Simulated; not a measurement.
# Al4Zn2Se8, PBE: a self-consistent calculation at fixed positions

Program: an electronic-structure code (development build), plane waves with its own PAW datasets. The cell is disordered. It was generated, and needn't be a real material.

## Input

Lengths are in Å, energies in eV and positions fractional. Keys for the starting density, mixing and convergence are left out.

```yaml
crystal:
  lattice:
    - [6.203117, -0.105816, 0.631838]
    - [0.80406, 6.526246, 1.177352]
    - [-0.073451, 0.55015, 7.659658]
  atoms:
    - { symbol: Al, position: [0.081896, 0.046708, 0.90409] }
    - { symbol: Al, position: [0.334474, 0.727481, 0.122652] }
    - { symbol: Al, position: [0.0636, 0.83189, 0.630014] }
    - { symbol: Al, position: [0.500631, 0.570352, 0.821176] }
    - { symbol: Zn, position: [0.494338, 0.121574, 0.992364] }
    - { symbol: Zn, position: [0.549449, 0.644449, 0.443106] }
    - { symbol: Se, position: [0.613983, 0.360775, 0.216203] }
    - { symbol: Se, position: [0.227277, 0.154294, 0.353258] }
    - { symbol: Se, position: [0.102444, 0.436727, 0.968044] }
    - { symbol: Se, position: [0.344253, 0.298051, 0.644401] }
    - { symbol: Se, position: [0.869127, 0.379926, 0.662473] }
    - { symbol: Se, position: [0.968185, 0.540775, 0.296469] }
    - { symbol: Se, position: [0.776505, 0.76214, 0.977497] }
    - { symbol: Se, position: [0.652647, 0.01677, 0.512251] }
kpoints:
  mp_grid: { grid: [3, 3, 3], shift: [0.5, 0.5, 0.5] }
magnetization:
  spin_polarized: false
scf:
  occupations: { method: fermi_dirac }
  lower_state_search: "off"
hamiltonian:
  pseudopotentials: { kind: paw }
  xc: pbe
basis:
  ecutwfc: 420
```

## Result

- Free energy: -52537.6087 eV per cell, -3752.6863 eV per atom (its zero depends on the PAW datasets)
- Energy extrapolated to zero smearing: -52537.4760 eV per cell
- Valence electrons: 164
- k-points at the start of the run: 14
- Spin: not polarised

Electrons near each atom are the smooth valence density's integral over a sphere (radii in Å: Al 1.40, Zn 1.40, Se 1.40). The spheres may overlap, only waves up to 11 Å⁻¹ are summed, and the values aren't ionic charges.

| Atom | Electrons |
|---|---|
| Al 1 | 1.82 |
| Al 2 | 1.83 |
| Al 3 | 1.67 |
| Al 4 | 1.80 |
| Zn 5 | 10.99 |
| Zn 6 | 11.02 |
| Se 7 | 14.79 |
| Se 8 | 14.77 |
| Se 9 | 14.88 |
| Se 10 | 14.84 |
| Se 11 | 14.85 |
| Se 12 | 14.81 |
| Se 13 | 14.91 |
| Se 14 | 14.75 |

Long-wave Fourier components of the smooth valence density, as its integral over the cell times exp(-iG·r), in electrons:

| h k l | d, Å | Re | Im |
|---|---|---|---|
| 0 0 1 | 7.432 | -9.00 | -9.98 |
| 0 1 0 | 6.443 | -25.8 | -30.7 |
| 1 0 0 | 6.178 | -7.90 | 13.5 |
| 0 1 1 | 5.562 | -2.22 | 17.1 |
| 1 0 1 | 4.905 | 12.0 | 4.00 |
| 1 1 0 | 4.707 | -50.0 | 4.85 |
| 1 0 -1 | 4.610 | 10.1 | -2.64 |
| 1 1 1 | 4.444 | -17.2 | 10.6 |
| 0 1 -1 | 4.382 | -10.6 | 6.48 |
| 1 -1 0 | 4.247 | -0.18 | -10.8 |
| 1 -1 -1 | 3.880 | 14.3 | -5.34 |
| 0 0 2 | 3.716 | 17.9 | 3.81 |
| 1 1 -1 | 3.631 | -4.08 | 17.7 |
| 0 1 2 | 3.609 | 6.43 | 25.4 |

This state isn't known to be the ground state.
